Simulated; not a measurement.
# Na2N2O6, PBE: a self-consistent calculation at fixed positions

Program: an electronic-structure code (development build), plane waves with its own PAW datasets. The cell matches entry 9007562 of the Crystallography Open Database, at 1.016 times its volume per atom.

## Input

Lengths are in Å, energies in eV and positions fractional. Keys for the starting density, mixing and convergence are left out.

```yaml
crystal:
  lattice:
    - [5.100462, 0.0, 0.0]
    - [-2.550231, 4.417137, 0.0]
    - [-2.550231, 1.472379, 5.686171]
  atoms:
    - { symbol: Na, position: [0.0, 0.0, 0.0] }
    - { symbol: Na, position: [0.5, 0.5, 0.5] }
    - { symbol: "N", position: [0.25, 0.75, 0.75] }
    - { symbol: "N", position: [0.75, 0.25, 0.25] }
    - { symbol: O, position: [0.4975, 0.75, 0.75] }
    - { symbol: O, position: [0.25, 0.9975, 0.75] }
    - { symbol: O, position: [0.0025, 0.5025, 0.75] }
    - { symbol: O, position: [0.5025, 0.25, 0.25] }
    - { symbol: O, position: [0.75, 0.0025, 0.25] }
    - { symbol: O, position: [0.9975, 0.4975, 0.25] }
kpoints:
  mp_grid: { grid: [4, 4, 3], shift: [0.5, 0.5, 0.0] }
magnetization:
  spin_polarized: false
scf:
  occupations: { method: gaussian, width: 0.0763 }
  lower_state_search: "off"
hamiltonian:
  pseudopotentials: { kind: paw }
  xc: pbe
basis:
  ecutwfc: 420
```

## Result

- Free energy: -7140.1453 eV per cell, -714.0145 eV per atom (its zero depends on the PAW datasets)
- Energy extrapolated to zero smearing: -7140.1453 eV per cell
- Valence electrons: 64
- k-points at the start of the run: 16
- Spin: not polarised

Electrons near each atom are the smooth valence density's integral over a sphere (radii in Å: Na 1.40, N 1.02, O 0.95). The spheres may overlap, only waves up to 11 Å⁻¹ are summed, and the values aren't ionic charges.

| Atom | Electrons |
|---|---|
| Na 1 | 8.31 |
| Na 2 | 8.31 |
| N 3 | 6.64 |
| N 4 | 6.64 |
| O 5 | 5.96 |
| O 6 | 5.96 |
| O 7 | 5.96 |
| O 8 | 5.96 |
| O 9 | 5.96 |
| O 10 | 5.96 |

Long-wave Fourier components of the smooth valence density, as its integral over the cell times exp(-iG·r), in electrons:

| h k l | d, Å | Re | Im |
|---|---|---|---|
| 0 1 1 | 3.922 | -2.74 | 0.00 |
| 1 0 -1 | 3.922 | -2.74 | 0.00 |
| 1 -1 0 | 3.922 | -2.74 | 0.00 |
| 0 1 -1 | 3.068 | 28.5 | 0.00 |
| 1 0 1 | 3.068 | 28.5 | 0.00 |
| 1 -1 -2 | 3.068 | 28.5 | 0.00 |
| 0 0 2 | 2.843 | -18.3 | 0.00 |
| 1 1 0 | 2.550 | 9.63 | 0.00 |
| 1 -2 -1 | 2.550 | 9.63 | 0.00 |
| 2 -1 -1 | 2.550 | 9.63 | 0.00 |
| 1 1 1 | 2.327 | 14.1 | 0.00 |
| 1 1 -1 | 2.327 | -14.1 | 0.00 |
| 1 -2 0 | 2.327 | 14.1 | 0.00 |
| 1 -2 -2 | 2.327 | -14.1 | 0.00 |

This state isn't known to be the ground state.
